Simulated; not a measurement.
# Zn2Sc, a composed functional: a self-consistent calculation at fixed positions

Program: an electronic-structure code (development build), plane waves with its own PAW datasets. The cell is a crystal's, with a point defect. It was generated, and needn't be a real material.

## Input

Lengths are in Å, energies in eV and positions fractional. Keys for the starting density, mixing and convergence are left out.

```yaml
crystal:
  lattice:
    - [3.300495, 0.005771, -3.328556]
    - [-0.037803, 3.269018, -0.043574]
    - [3.29304, -0.081377, 3.321101]
  atoms:
    - { symbol: Zn, position: [0.017289, 0.498236, 0.468615] }
    - { symbol: Zn, position: [0.49538, 0.519774, 0.982669] }
    - { symbol: Sc, position: [0.522397, 0.957675, 0.554824] }
kpoints:
  mp_grid: { grid: [2, 4, 2], shift: [0, 0, 0] }
magnetization:
  spin_polarized: false
scf:
  occupations: { method: methfessel_paxton, width: 0.0653 }
hamiltonian:
  pseudopotentials: { kind: paw }
  xc: { preset: r2scan0, exx: 0.389 }
basis:
  ecutwfc: 500
```

## Result

The hybrid ran on the mesh above. Its free energy and density were then corrected to a 4×6×4 mesh, by adding the change that an r2SCAN run showed between the two meshes.

- Free energy: -8785.0949 eV per cell, -2928.3650 eV per atom (its zero depends on the PAW datasets)
- Valence electrons: 35
- k-points at the start of the run: 12
- Spin: not polarised

Electrons near each atom are the smooth valence density's integral over a sphere (radii in Å: Zn 1.40, Sc 1.40). The spheres may overlap, only waves up to 11 Å⁻¹ are summed, and the values aren't ionic charges.

| Atom | Electrons |
|---|---|
| Zn 1 | 11.08 |
| Zn 2 | 11.17 |
| Sc 3 | 9.43 |

Long-wave Fourier components of the smooth valence density, as its integral over the cell times exp(-iG·r), in electrons:

| h k l | d, Å | Re | Im |
|---|---|---|---|
| 1 0 0 | 4.687 | -8.36 | -0.23 |
| 0 0 1 | 4.675 | -7.71 | 1.96 |
| 1 0 -1 | 3.324 | -10.7 | 4.79 |
| 1 0 1 | 3.296 | -11.6 | -5.17 |
| 0 1 0 | 3.268 | -11.4 | 2.74 |
| 0 1 -1 | 2.723 | -4.41 | -2.77 |
| 1 1 0 | 2.683 | -5.40 | -0.70 |
| 1 -1 0 | 2.678 | -5.03 | 4.32 |
| 0 1 1 | 2.635 | -5.49 | 2.07 |
| 1 1 -1 | 2.362 | 18.5 | -1.41 |
| 1 -1 1 | 2.348 | 17.8 | -0.86 |
| 2 0 0 | 2.344 | 19.1 | -2.50 |
| 0 0 2 | 2.337 | 17.5 | 1.22 |
| 1 -1 -1 | 2.300 | 18.7 | -2.22 |

This state isn't known to be the ground state.
